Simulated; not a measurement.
# KF3Co, PBE: a self-consistent calculation at fixed positions

Program: an electronic-structure code (development build), plane waves with its own PAW datasets. The cell is strained, with displaced atoms. It was generated, and needn't be a real material.

## Input

Lengths are in Å, energies in eV and positions fractional. Keys for the starting density, mixing and convergence are left out.

```yaml
crystal:
  lattice:
    - [4.011933, 0.023566, 0.130878]
    - [0.023566, 4.096413, 0.041236]
    - [0.130878, 0.041236, 3.933186]
  atoms:
    - { symbol: K, position: [0.02781, 0.999815, 0.004469], spin: 0.6 }
    - { symbol: F, position: [0.002814, 0.528367, 0.544944], spin: 0.6 }
    - { symbol: F, position: [0.466422, 0.970866, 0.479647], spin: 0.6 }
    - { symbol: F, position: [0.473134, 0.487018, 0.021986], spin: 0.6 }
    - { symbol: Co, position: [0.492382, 0.497874, 0.517518], spin: 3.0 }
kpoints:
  mp_grid: { grid: [5, 5, 5], shift: [0.0, 0.0, 0.0] }
magnetization:
  spin_polarized: true
  magnetic_field: 66.15
scf:
  occupations: { method: gaussian, width: 0.0551 }
  lower_state_search: "off"
hamiltonian:
  pseudopotentials: { kind: paw }
  xc: pbe
basis:
  ecutwfc: 420
```

## Result

- Free energy: -9091.2543 eV per cell, -1818.2509 eV per atom (its zero depends on the PAW datasets)
- Valence electrons: 47
- Spin: collinear
- Total spin moment of the cell: about 3.0 μB

Electrons near each atom are the smooth valence density's integral over a sphere (radii in Å: K 1.40, F 0.96, Co 1.39). The spheres may overlap, only waves up to 11 Å⁻¹ are summed, and the values aren't ionic charges. The spin moments are the program's own, from other spheres that don't overlap.

| Atom | Electrons | Spin moment, μB |
|---|---|---|
| K 1 | 7.86 | 0.00 |
| F 2 | 6.74 | 0.08 |
| F 3 | 6.74 | 0.08 |
| F 4 | 6.75 | 0.09 |
| Co 5 | 16.71 | 2.51 |

Long-wave Fourier components of the smooth valence density, as its integral over the cell times exp(-iG·r), in electrons:

| h k l | d, Å | Re | Im |
|---|---|---|---|
| 0 1 0 | 4.096 | -13.9 | 1.56 |
| 1 0 0 | 4.005 | -13.7 | -4.21 |
| 0 0 1 | 3.926 | -13.5 | 1.43 |
| 1 0 1 | 2.901 | 11.6 | 1.49 |
| 1 1 0 | 2.879 | 11.9 | 0.22 |
| 0 1 1 | 2.863 | 11.3 | -5.05 |
| 1 -1 0 | 2.849 | 11.5 | -0.97 |
| 0 1 -1 | 2.806 | 11.4 | 0.72 |
| 1 0 -1 | 2.716 | 11.4 | -1.32 |
| 1 1 1 | 2.393 | 5.90 | 0.47 |
| 1 -1 1 | 2.342 | 6.83 | -0.03 |
| 1 -1 -1 | 2.271 | 6.15 | 0.44 |
| 1 1 -1 | 2.257 | 6.19 | 0.96 |
| 0 2 0 | 2.048 | 24.6 | 0.99 |

This state isn't known to be the ground state.
